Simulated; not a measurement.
# Se2ZrW2O6, RPBE: a self-consistent calculation at fixed positions

Program: an electronic-structure code (development build), plane waves with its own PAW datasets. The cell is disordered. It was generated, and needn't be a real material.

## Input

Lengths are in Å, energies in eV and positions fractional. Keys for the starting density, mixing and convergence are left out.

```yaml
crystal:
  lattice:
    - [6.642562, -0.26438, 1.066877]
    - [-1.770168, 5.807364, 0.348089]
    - [0.676102, 0.052892, 5.060949]
  atoms:
    - { symbol: Se, position: [0.070955, 0.808774, 0.706094] }
    - { symbol: Se, position: [0.241805, 0.932261, 0.115933] }
    - { symbol: Zr, position: [0.352385, 0.418561, 0.666507] }
    - { symbol: W, position: [0.927467, 0.443167, 0.192538] }
    - { symbol: W, position: [0.648415, 0.890115, 0.190833] }
    - { symbol: O, position: [0.667351, 0.820411, 0.686552] }
    - { symbol: O, position: [0.411089, 0.323629, 0.148181] }
    - { symbol: O, position: [0.896454, 0.176325, 0.740873] }
    - { symbol: O, position: [0.549864, 0.081531, 0.663606] }
    - { symbol: O, position: [0.954263, 0.011171, 0.423693] }
    - { symbol: O, position: [0.679157, 0.331725, 0.863858] }
kpoints:
  mp_grid: { grid: [3, 3, 4], shift: [0.0, 0.5, 0.5] }
magnetization:
  spin_polarized: false
scf:
  occupations: { method: gaussian, width: 0.0151 }
  lower_state_search: "off"
hamiltonian:
  pseudopotentials: { kind: paw }
  xc: rpbe
basis:
  ecutwfc: 420
```

## Result

- Free energy: -39323.8765 eV per cell, -3574.8979 eV per atom (its zero depends on the PAW datasets)
- Energy extrapolated to zero smearing: -39323.8757 eV per cell
- Valence electrons: 108
- k-points at the start of the run: 18
- Spin: not polarised

Electrons near each atom are the smooth valence density's integral over a sphere (radii in Å: Se 1.40, Zr 1.40, W 1.40, O 0.95). The spheres may overlap, only waves up to 11 Å⁻¹ are summed, and the values aren't ionic charges.

| Atom | Electrons |
|---|---|
| Se 1 | 14.70 |
| Se 2 | 14.72 |
| Zr 3 | 9.45 |
| W 4 | 11.68 |
| W 5 | 11.61 |
| O 6 | 5.34 |
| O 7 | 5.37 |
| O 8 | 5.31 |
| O 9 | 5.32 |
| O 10 | 5.36 |
| O 11 | 5.26 |

Long-wave Fourier components of the smooth valence density, as its integral over the cell times exp(-iG·r), in electrons:

| h k l | d, Å | Re | Im |
|---|---|---|---|
| 1 0 0 | 6.069 | 5.91 | -0.14 |
| 0 1 0 | 5.721 | 17.7 | 4.93 |
| 1 -1 0 | 5.114 | -4.77 | -9.81 |
| 0 0 1 | 4.849 | 6.54 | 3.86 |
| 1 0 1 | 4.543 | -3.98 | -2.19 |
| 0 1 1 | 3.963 | -0.96 | -3.82 |
| 1 -1 1 | 3.808 | -8.15 | -5.15 |
| 1 1 0 | 3.600 | 6.14 | 6.81 |
| 0 1 -1 | 3.482 | -0.35 | -0.63 |
| 1 1 1 | 3.351 | -21.3 | 2.42 |
| 1 0 -1 | 3.317 | -2.57 | -4.99 |
| 1 -1 -1 | 3.287 | -13.0 | -14.4 |
| 2 -1 0 | 3.159 | -30.0 | -15.3 |
| 2 0 0 | 3.035 | 2.21 | -4.36 |

This state isn't known to be the ground state.
